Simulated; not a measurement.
# Sr2Nb2N4, LDA: a self-consistent calculation at fixed positions

Program: an electronic-structure code (development build), plane waves with its own PAW datasets. The cell is a known structure type with other elements put in, at an estimated volume. It was generated, and needn't be a real material.

## Input

Lengths are in Å, energies in eV and positions fractional. Keys for the starting density, mixing and convergence are left out.

```yaml
crystal:
  lattice:
    - [4.120063, 0.0, 0.0]
    - [0.0, 3.782211, 0.0]
    - [0.0, 0.0, 7.894738]
  atoms:
    - { symbol: Sr, position: [0.086, 0.0, 0.849] }
    - { symbol: Sr, position: [0.586, 0.5, 0.151] }
    - { symbol: Nb, position: [0.082, 0.0, 0.41], spin: 1, spin_axis: [0.0, 0.0, 1.0] }
    - { symbol: Nb, position: [0.582, 0.5, 0.59], spin: -1, spin_axis: [0.0, 0.0, 1.0] }
    - { symbol: "N", position: [0.5884, 0.0, 0.4726] }
    - { symbol: "N", position: [0.0884, 0.5, 0.5274] }
    - { symbol: "N", position: [0.1197, 0.0, 0.1627] }
    - { symbol: "N", position: [0.6197, 0.5, 0.8373] }
kpoints:
  mp_grid: { grid: [5, 5, 3], shift: [0.5, 0.5, 0.5] }
magnetization:
  noncollinear: true
  spin_orbit: false
scf:
  occupations: { method: gaussian, width: 0.0319 }
hamiltonian:
  pseudopotentials: { kind: paw }
  xc: lda
basis:
  ecutwfc: 420
```

## Result

- Free energy: -17278.2671 eV per cell, -2159.7834 eV per atom (its zero depends on the PAW datasets)
- Energy extrapolated to zero smearing: -17278.2661 eV per cell
- Valence electrons: 66
- k-points at the start of the run: 75 (the crystal's symmetry wasn't imposed)
- Spin: spinor wavefunctions, with every site's spin moment under 0.01 μB

Electrons near each atom are the smooth valence density's integral over a sphere (radii in Å: Sr 1.40, Nb 1.40, N 1.02). The spheres may overlap, only waves up to 11 Å⁻¹ are summed, and the values aren't ionic charges.

| Atom | Electrons |
|---|---|
| Sr 1 | 8.14 |
| Sr 2 | 8.14 |
| Nb 3 | 11.93 |
| Nb 4 | 11.93 |
| N 5 | 5.02 |
| N 6 | 5.02 |
| N 7 | 4.80 |
| N 8 | 4.80 |

Long-wave Fourier components of the smooth valence density, as its integral over the cell times exp(-iG·r), in electrons:

| h k l | d, Å | Re | Im |
|---|---|---|---|
| 0 0 1 | 7.895 | -13.8 | 0.00 |
| 0 0 2 | 3.947 | 7.30 | 0.00 |
| 1 0 1 | 3.653 | -3.49 | -3.46 |
| 1 0 -1 | 3.653 | 3.49 | 3.46 |
| 0 1 1 | 3.411 | 0.00 | -7.39 |
| 0 1 -1 | 3.411 | 0.00 | 7.39 |
| 1 0 2 | 2.850 | 4.69 | 10.9 |
| 1 0 -2 | 2.850 | -4.69 | -10.9 |
| 1 1 0 | 2.786 | 17.3 | -11.5 |
| 1 -1 0 | 2.786 | 17.3 | -11.5 |
| 0 1 2 | 2.731 | 0.00 | 15.3 |
| 0 1 -2 | 2.731 | 0.00 | -15.3 |
| 0 0 3 | 2.632 | -17.6 | 0.00 |
| 1 1 1 | 2.627 | 2.90 | -2.93 |

This state isn't known to be the ground state.
